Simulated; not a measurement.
# Na4Ag2As2, RPBE: a self-consistent calculation at fixed positions

Program: an electronic-structure code (development build), plane waves with its own PAW datasets. The cell is strained, with displaced atoms. It was generated, and needn't be a real material.

## Input

Lengths are in Å, energies in eV and positions fractional. Keys for the starting density, mixing and convergence are left out.

```yaml
crystal:
  lattice:
    - [4.284557, 3.712398, 0.146606]
    - [4.315131, -3.748912, 0.016023]
    - [-0.103424, -0.099179, -5.63205]
  atoms:
    - { symbol: Na, position: [0.652282, 0.994431, 0.726794] }
    - { symbol: Na, position: [0.343343, 0.0564, 0.205663] }
    - { symbol: Na, position: [0.96622, 0.652716, 0.292768] }
    - { symbol: Na, position: [0.032565, 0.31979, 0.770801] }
    - { symbol: Ag, position: [0.473274, 0.489326, 0.027998] }
    - { symbol: Ag, position: [0.454049, 0.492835, 0.514702] }
    - { symbol: As, position: [0.236534, 0.740505, 0.731569] }
    - { symbol: As, position: [0.788194, 0.195752, 0.257308] }
kpoints:
  mp_grid: { grid: [3, 3, 3], shift: [0.5, 0.0, 0.5] }
magnetization:
  spin_polarized: false
scf:
  occupations: { method: fermi_dirac, width: 0.1204 }
  lower_state_search: "off"
hamiltonian:
  pseudopotentials: { kind: paw }
  xc: rpbe
basis:
  ecutwfc: 420
```

## Result

- Free energy: -30879.2630 eV per cell, -3859.9079 eV per atom (its zero depends on the PAW datasets)
- Energy extrapolated to zero smearing: -30879.2620 eV per cell
- Valence electrons: 104
- k-points at the start of the run: 14
- Spin: not polarised

Electrons near each atom are the smooth valence density's integral over a sphere (radii in Å: Na 1.40, Ag 1.40, As 1.40). The spheres may overlap, only waves up to 11 Å⁻¹ are summed, and the values aren't ionic charges.

| Atom | Electrons |
|---|---|
| Na 1 | 8.27 |
| Na 2 | 8.32 |
| Na 3 | 8.29 |
| Na 4 | 8.28 |
| Ag 5 | 18.21 |
| Ag 6 | 18.35 |
| As 7 | 14.45 |
| As 8 | 14.05 |

Long-wave Fourier components of the smooth valence density, as the integral over the cell of the density times exp(-iG·r), in electrons:

| h k l | d, Å | Re | Im |
|---|---|---|---|
| 0 1 0 | 5.659 | -22.3 | -4.34 |
| 0 0 1 | 5.627 | -2.39 | -1.06 |
| 1 0 0 | 5.607 | -21.6 | -7.91 |
| 1 1 0 | 4.298 | 33.2 | 12.3 |
| 1 0 -1 | 4.077 | -16.6 | 0.11 |
| 0 1 1 | 3.994 | -11.8 | -6.19 |
| 0 1 -1 | 3.986 | 15.0 | -2.55 |
| 1 0 1 | 3.874 | 12.2 | -1.18 |
| 1 -1 0 | 3.729 | -2.93 | 10.4 |
| 1 1 -1 | 3.479 | -1.99 | -6.31 |
| 1 1 1 | 3.355 | -1.26 | -4.62 |
| 1 -1 -1 | 3.160 | 20.9 | 1.71 |
| 1 -1 1 | 3.059 | -16.0 | -6.05 |
| 0 2 0 | 2.829 | 12.0 | -9.37 |

This state isn't known to be the ground state.
